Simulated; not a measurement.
# Mn4Sc2, PBE0: a self-consistent calculation at fixed positions

Program: an electronic-structure code (development build), plane waves with its own PAW datasets. The cell is a known structure type with other elements put in, at an estimated volume. It was generated, and needn't be a real material.

## Input

Lengths are in Å, energies in eV and positions fractional. Keys for the starting density, mixing and convergence are left out.

```yaml
crystal:
  lattice:
    - [0.0, 3.50213, 3.50213]
    - [3.50213, 0.0, 3.50213]
    - [3.50213, 3.50213, 0.0]
  atoms:
    - { symbol: Mn, position: [0.625, 0.625, 0.625] }
    - { symbol: Mn, position: [0.125, 0.625, 0.625] }
    - { symbol: Mn, position: [0.625, 0.625, 0.125] }
    - { symbol: Mn, position: [0.625, 0.125, 0.625] }
    - { symbol: Sc, position: [0.0, 0.0, 0.0] }
    - { symbol: Sc, position: [0.25, 0.25, 0.25] }
kpoints:
  mp_grid: { grid: [3, 3, 3], shift: [0, 0, 0] }
magnetization:
  spin_polarized: false
scf:
  occupations: { method: fermi_dirac }
hamiltonian:
  pseudopotentials: { kind: paw }
  xc: pbe0
basis:
  ecutwfc: 420
```

## Result

The hybrid ran on the mesh above. Its free energy and density were then corrected to a 5×5×5 mesh, by adding the change that a PBE run showed between the two meshes.

- Free energy: -19857.6311 eV per cell, -3309.6052 eV per atom (its zero depends on the PAW datasets)
- Valence electrons: 82
- k-points at the start of the run: 4
- Spin: not polarised

Electrons near each atom are the smooth valence density's integral over a sphere (radii in Å: Mn 1.40, Sc 1.40). The spheres may overlap, only waves up to 11 Å⁻¹ are summed, and the values aren't ionic charges.

| Atom | Electrons |
|---|---|
| Mn 1 | 14.92 |
| Mn 2 | 14.92 |
| Mn 3 | 14.92 |
| Mn 4 | 14.92 |
| Sc 5 | 9.64 |
| Sc 6 | 9.64 |

Long-wave Fourier components of the smooth valence density, as the integral over the cell of the density times exp(-iG·r), in electrons:

| h k l | d, Å | Re | Im |
|---|---|---|---|
| 0 0 1 | 4.044 | -9.33 | 9.33 |
| 0 1 0 | 4.044 | -9.33 | 9.33 |
| 1 0 0 | 4.044 | -9.33 | 9.33 |
| 1 1 1 | 4.044 | -9.33 | -9.33 |
| 0 1 -1 | 2.476 | 10.4 | 0.00 |
| 1 0 -1 | 2.476 | 10.4 | 0.00 |
| 1 1 2 | 2.476 | 10.4 | 0.00 |
| 1 2 1 | 2.476 | 10.4 | 0.00 |
| 1 -1 0 | 2.476 | 10.4 | 0.00 |
| 2 1 1 | 2.476 | 10.4 | 0.00 |
| 0 1 2 | 2.112 | 15.4 | 15.4 |
| 0 2 1 | 2.112 | 15.4 | 15.4 |
| 1 0 2 | 2.112 | 15.4 | 15.4 |
| 1 1 -1 | 2.112 | 15.4 | -15.4 |

This state isn't known to be the ground state. Spin polarisation was switched off, and a magnetic state may lie much lower.
